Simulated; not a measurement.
# F6Br2Si4, r2SCAN: a self-consistent calculation at fixed positions

Program: an electronic-structure code (development build), plane waves with its own PAW datasets. The cell is a known structure type with other elements put in, then strained and with its atoms displaced. It was generated, and needn't be a real material.

## Input

Lengths are in Å, energies in eV and positions fractional. Keys for the starting density, mixing and convergence are left out.

```yaml
crystal:
  lattice:
    - [0.078895, 4.057341, -0.05247]
    - [6.119984, -1.906817, 0.00447]
    - [0.030112, 0.112119, -8.396076]
  atoms:
    - { symbol: F, position: [0.230006, 0.441553, 0.46577] }
    - { symbol: F, position: [0.78212, 0.594231, 0.96271] }
    - { symbol: F, position: [0.165345, 0.418946, 0.040667] }
    - { symbol: F, position: [0.798198, 0.600853, 0.521086] }
    - { symbol: Br, position: [0.051033, 0.0565, 0.739691] }
    - { symbol: Br, position: [0.920423, 0.935134, 0.25707] }
    - { symbol: F, position: [0.230601, 0.575135, 0.747927] }
    - { symbol: F, position: [0.721164, 0.426069, 0.279174] }
    - { symbol: Si, position: [0.343987, 0.689119, 0.544643] }
    - { symbol: Si, position: [0.628881, 0.248888, 0.061934] }
    - { symbol: Si, position: [0.33775, 0.68474, 0.935817] }
    - { symbol: Si, position: [0.641557, 0.230104, 0.420851] }
kpoints:
  mp_grid: { grid: [5, 3, 2], shift: [0.5, 0.5, 0.5] }
magnetization:
  spin_polarized: false
scf:
  occupations: { method: fermi_dirac, width: 0.0543 }
  lower_state_search: "off"
hamiltonian:
  pseudopotentials: { kind: paw }
  xc: r2scan
basis:
  ecutwfc: 500
```

## Result

- Free energy: -13000.0604 eV per cell, -1083.3384 eV per atom (its zero depends on the PAW datasets)
- Energy extrapolated to zero smearing: -13000.0604 eV per cell
- Valence electrons: 72
- k-points at the start of the run: 15
- Spin: not polarised

Electrons near each atom are the smooth valence density's integral over a sphere (radii in Å: F 0.96, Br 1.40, Si 1.40). The spheres may overlap, only waves up to 11 Å⁻¹ are summed, and the values aren't ionic charges.

| Atom | Electrons |
|---|---|
| F 1 | 6.83 |
| F 2 | 6.73 |
| F 3 | 6.76 |
| F 4 | 6.74 |
| Br 5 | 6.03 |
| Br 6 | 6.01 |
| F 7 | 6.83 |
| F 8 | 6.80 |
| Si 9 | 4.14 |
| Si 10 | 2.58 |
| Si 11 | 3.77 |
| Si 12 | 3.43 |

Long-wave Fourier components of the smooth valence density, as its integral over the cell times exp(-iG·r), in electrons:

| h k l | d, Å | Re | Im |
|---|---|---|---|
| 0 0 1 | 8.394 | -2.29 | -1.04 |
| 0 1 0 | 6.156 | -25.2 | 2.10 |
| 0 1 1 | 4.979 | -6.90 | -0.52 |
| 0 1 -1 | 4.949 | 8.41 | -0.95 |
| 0 0 2 | 4.197 | 6.92 | 3.14 |
| 1 0 0 | 3.896 | 10.1 | 0.78 |
| 1 -1 0 | 3.807 | 4.33 | 0.95 |
| 1 0 1 | 3.571 | 12.8 | 1.73 |
| 1 0 -1 | 3.498 | -9.76 | -2.13 |
| 1 -1 1 | 3.497 | -7.75 | 0.31 |
| 0 1 2 | 3.478 | -15.8 | -0.55 |
| 0 1 -2 | 3.457 | -14.9 | 4.56 |
| 1 -1 -1 | 3.438 | 5.49 | 1.77 |
| 0 2 0 | 3.078 | 18.3 | -3.28 |

This state isn't known to be the ground state.
